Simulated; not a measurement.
# TmYAs4Cu2, PBE: a self-consistent calculation at fixed positions

Program: an electronic-structure code (development build), plane waves with its own PAW datasets. The cell is a crystal's, with a point defect. It was generated, and needn't be a real material.

## Input

Lengths are in Å, energies in eV and positions fractional. Keys for the starting density, mixing and convergence are left out.

```yaml
crystal:
  lattice:
    - [3.73604, 0.088007, 0.125896]
    - [0.088007, 3.844391, 0.074583]
    - [0.319412, 0.189226, 10.174852]
  atoms:
    - { symbol: Tm, position: [0.258203, 0.243205, 0.240198] }
    - { symbol: "Y", position: [0.752665, 0.74919, 0.771333] }
    - { symbol: As, position: [0.757241, 0.237333, 0.994833] }
    - { symbol: As, position: [0.293767, 0.761151, 0.999791] }
    - { symbol: As, position: [0.727618, 0.739518, 0.340633] }
    - { symbol: As, position: [0.23273, 0.273238, 0.655301] }
    - { symbol: Cu, position: [0.740512, 0.242551, 0.507553] }
    - { symbol: Cu, position: [0.255165, 0.724581, 0.511943] }
kpoints:
  mp_grid: { grid: [5, 5, 2], shift: [0.5, 0.5, 0.0] }
magnetization:
  spin_polarized: false
scf:
  occupations: { method: fermi_dirac, width: 0.0276 }
  lower_state_search: "off"
hamiltonian:
  pseudopotentials: { kind: paw }
  xc: pbe
basis:
  ecutwfc: 420
```

## Result

- Free energy: -49440.0467 eV per cell, -6180.0058 eV per atom (its zero depends on the PAW datasets)
- Energy extrapolated to zero smearing: -49440.0269 eV per cell
- Valence electrons: 132
- k-points at the start of the run: 26
- Spin: not polarised

Electrons near each atom are the smooth valence density's integral over a sphere (radii in Å: Tm 1.40, Y 1.40, As 1.40, Cu 1.40). The spheres may overlap, only waves up to 11 Å⁻¹ are summed, and the values aren't ionic charges.

| Atom | Electrons |
|---|---|
| Tm 1 | 20.95 |
| Y 2 | 9.00 |
| As 3 | 14.17 |
| As 4 | 14.17 |
| As 5 | 14.29 |
| As 6 | 14.51 |
| Cu 7 | 18.81 |
| Cu 8 | 18.89 |

Long-wave Fourier components of the smooth valence density, as its integral over the cell times exp(-iG·r), in electrons:

| h k l | d, Å | Re | Im |
|---|---|---|---|
| 0 0 1 | 10.153 | -21.3 | -9.40 |
| 0 0 2 | 5.077 | 22.0 | -3.83 |
| 0 1 0 | 3.839 | -1.80 | -11.2 |
| 1 0 0 | 3.728 | -5.19 | -10.7 |
| 0 1 1 | 3.634 | -0.19 | -1.43 |
| 1 0 1 | 3.574 | -5.77 | 3.71 |
| 0 1 -1 | 3.550 | 9.65 | 1.81 |
| 1 0 -1 | 3.429 | 3.67 | -2.78 |
| 0 0 3 | 3.384 | 7.33 | 18.6 |
| 0 1 2 | 3.116 | -20.8 | 11.0 |
| 1 0 2 | 3.100 | -26.4 | 8.57 |
| 0 1 -2 | 3.011 | 20.4 | 8.83 |
| 1 0 -2 | 2.917 | 20.0 | 12.5 |
| 1 1 0 | 2.736 | 7.74 | -1.03 |

This state isn't known to be the ground state.
